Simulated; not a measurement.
# Tl4Ca2O8, PBE: a self-consistent calculation at fixed positions

Program: an electronic-structure code (development build), plane waves with its own PAW datasets. The cell is strained, with displaced atoms. It was generated, and needn't be a real material.

## Input

Lengths are in Å, energies in eV and positions fractional. Keys for the starting density, mixing and convergence are left out.

```yaml
crystal:
  lattice:
    - [3.304502, -0.000738, 0.003131]
    - [1.653474, -5.516872, -0.01254]
    - [-0.009867, -0.026822, -10.540727]
  atoms:
    - { symbol: Tl, position: [0.359278, 0.24284, 0.907521] }
    - { symbol: Tl, position: [0.647505, 0.734701, 0.415127] }
    - { symbol: Tl, position: [0.658406, 0.68882, 0.062024] }
    - { symbol: Tl, position: [0.312513, 0.273952, 0.568019] }
    - { symbol: Ca, position: [0.014051, 0.801043, 0.757156] }
    - { symbol: Ca, position: [0.999271, 0.196266, 0.240753] }
    - { symbol: O, position: [0.246525, 0.457591, 0.365228] }
    - { symbol: O, position: [0.63922, 0.627698, 0.862235] }
    - { symbol: O, position: [0.625722, 0.56758, 0.609713] }
    - { symbol: O, position: [0.254087, 0.420481, 0.116782] }
    - { symbol: O, position: [0.989346, 0.998262, 0.01208] }
    - { symbol: O, position: [0.004474, 0.968578, 0.478825] }
    - { symbol: O, position: [0.436818, 0.067804, 0.765884] }
    - { symbol: O, position: [0.511867, 0.942411, 0.236699] }
kpoints:
  mp_grid: { grid: [6, 3, 2], shift: [0.0, 0.5, 0.5] }
magnetization:
  spin_polarized: false
scf:
  occupations: { method: fermi_dirac }
  lower_state_search: "off"
hamiltonian:
  pseudopotentials: { kind: paw }
  xc: pbe
basis:
  ecutwfc: 420
```

## Result

- Free energy: -53944.0470 eV per cell, -3853.1462 eV per atom (its zero depends on the PAW datasets)
- Energy extrapolated to zero smearing: -53944.0397 eV per cell
- Valence electrons: 120
- k-points at the start of the run: 18
- Spin: not polarised

Electrons near each atom are the smooth valence density's integral over a sphere (radii in Å: Tl 1.40, Ca 1.40, O 0.95). The spheres may overlap, only waves up to 11 Å⁻¹ are summed, and the values aren't ionic charges.

| Atom | Electrons |
|---|---|
| Tl 1 | 11.70 |
| Tl 2 | 11.42 |
| Tl 3 | 11.32 |
| Tl 4 | 11.18 |
| Ca 5 | 8.85 |
| Ca 6 | 9.05 |
| O 7 | 5.57 |
| O 8 | 5.63 |
| O 9 | 5.55 |
| O 10 | 5.58 |
| O 11 | 5.55 |
| O 12 | 5.58 |
| O 13 | 5.85 |
| O 14 | 5.69 |

Long-wave Fourier components of the smooth valence density, as its integral over the cell times exp(-iG·r), in electrons:

| h k l | d, Å | Re | Im |
|---|---|---|---|
| 0 0 1 | 10.541 | 1.73 | -0.52 |
| 0 1 0 | 5.516 | 1.37 | 2.45 |
| 0 0 2 | 5.270 | 7.11 | 4.06 |
| 0 1 1 | 4.898 | 2.13 | 0.44 |
| 0 1 -1 | 4.877 | 1.45 | -1.77 |
| 0 1 2 | 3.821 | -11.3 | 5.73 |
| 0 1 -2 | 3.801 | -3.30 | -2.19 |
| 0 0 3 | 3.514 | -5.42 | -2.62 |
| 1 1 0 | 3.166 | -19.3 | -3.43 |
| 1 0 0 | 3.165 | -9.77 | -4.57 |
| 1 0 -1 | 3.034 | -3.03 | 6.50 |
| 1 1 -1 | 3.032 | 6.92 | -2.00 |
| 1 1 1 | 3.032 | -9.34 | -0.28 |
| 1 0 1 | 3.029 | 1.23 | -3.17 |

This state isn't known to be the ground state.
